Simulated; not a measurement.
# O12La2Mo2Ba4, RPBE: a self-consistent calculation at fixed positions

Program: an electronic-structure code (development build), plane waves with its own PAW datasets. The cell is disordered. It was generated, and needn't be a real material.

## Input

Lengths are in Å, energies in eV and positions fractional. Keys for the starting density, mixing and convergence are left out.

```yaml
crystal:
  lattice:
    - [7.147325, -1.971532, 0.548072]
    - [-0.124286, 5.908437, -1.370536]
    - [-0.120974, -0.80138, 8.6626]
  atoms:
    - { symbol: O, position: [0.873538, 0.773546, 0.529312] }
    - { symbol: O, position: [0.497021, 0.016526, 0.650071] }
    - { symbol: O, position: [0.401755, 0.180285, 0.547851] }
    - { symbol: O, position: [0.524043, 0.717466, 0.565585] }
    - { symbol: O, position: [0.772407, 0.143819, 0.672692] }
    - { symbol: O, position: [0.241805, 0.836318, 0.875165] }
    - { symbol: O, position: [0.994386, 0.855673, 0.354255] }
    - { symbol: O, position: [0.585978, 0.205533, 0.414774] }
    - { symbol: La, position: [0.283358, 0.140839, 0.264544] }
    - { symbol: La, position: [0.410232, 0.61128, 0.094652] }
    - { symbol: Mo, position: [0.991978, 0.666835, 0.031732] }
    - { symbol: Mo, position: [0.698032, 0.886837, 0.382916] }
    - { symbol: O, position: [0.035804, 0.28444, 0.573429] }
    - { symbol: O, position: [0.367402, 0.465942, 0.611027] }
    - { symbol: O, position: [0.598527, 0.496433, 0.416312] }
    - { symbol: O, position: [0.042342, 0.519639, 0.751132] }
    - { symbol: Ba, position: [0.608487, 0.125493, 0.952526] }
    - { symbol: Ba, position: [0.911514, 0.386365, 0.296436] }
    - { symbol: Ba, position: [0.699807, 0.566265, 0.747051] }
    - { symbol: Ba, position: [0.079014, 0.141982, 0.824156] }
kpoints:
  mp_grid: { grid: [3, 3, 2], shift: [0.5, 0.5, 0.0] }
magnetization:
  spin_polarized: false
scf:
  occupations: { method: fermi_dirac }
  lower_state_search: "off"
hamiltonian:
  pseudopotentials: { kind: paw }
  xc: rpbe
basis:
  ecutwfc: 420
```

## Result

- Free energy: -53082.9066 eV per cell, -2654.1453 eV per atom (its zero depends on the PAW datasets)
- Energy extrapolated to zero smearing: -53082.6269 eV per cell
- Valence electrons: 162
- k-points at the start of the run: 10
- Spin: not polarised

Electrons near each atom are the smooth valence density's integral over a sphere (radii in Å: O 0.95, La 1.40, Mo 1.40, Ba 1.40). The spheres may overlap, only waves up to 11 Å⁻¹ are summed, and the values aren't ionic charges.

| Atom | Electrons |
|---|---|
| O 1 | 5.49 |
| O 2 | 5.39 |
| O 3 | 5.42 |
| O 4 | 5.45 |
| O 5 | 5.43 |
| O 6 | 5.43 |
| O 7 | 5.48 |
| O 8 | 5.55 |
| La 9 | 8.25 |
| La 10 | 8.36 |
| Mo 11 | 12.34 |
| Mo 12 | 12.26 |
| O 13 | 5.36 |
| O 14 | 5.39 |
| O 15 | 5.51 |
| O 16 | 5.43 |
| Ba 17 | 7.50 |
| Ba 18 | 7.48 |
| Ba 19 | 7.48 |
| Ba 20 | 7.43 |

Long-wave Fourier components of the smooth valence density, as its integral over the cell times exp(-iG·r), in electrons:

| h k l | d, Å | Re | Im |
|---|---|---|---|
| 0 0 1 | 8.259 | -22.3 | 5.41 |
| 1 0 0 | 7.104 | -3.05 | 12.8 |
| 0 1 0 | 5.523 | 0.66 | 3.42 |
| 0 1 -1 | 5.414 | -12.9 | 13.5 |
| 1 0 -1 | 5.410 | 12.6 | -18.7 |
| 1 0 1 | 5.362 | 18.7 | -16.8 |
| 1 -1 0 | 5.120 | -0.21 | -5.53 |
| 1 -1 1 | 5.013 | -25.2 | -17.7 |
| 0 0 2 | 4.130 | 8.14 | 3.57 |
| 0 1 1 | 4.056 | -1.35 | 7.65 |
| 0 1 -2 | 3.929 | 0.18 | -2.92 |
| 1 -1 -1 | 3.897 | -11.7 | 0.09 |
| 1 1 0 | 3.862 | -13.4 | 9.22 |
| 1 1 -1 | 3.833 | 4.28 | -2.78 |

This state isn't known to be the ground state.
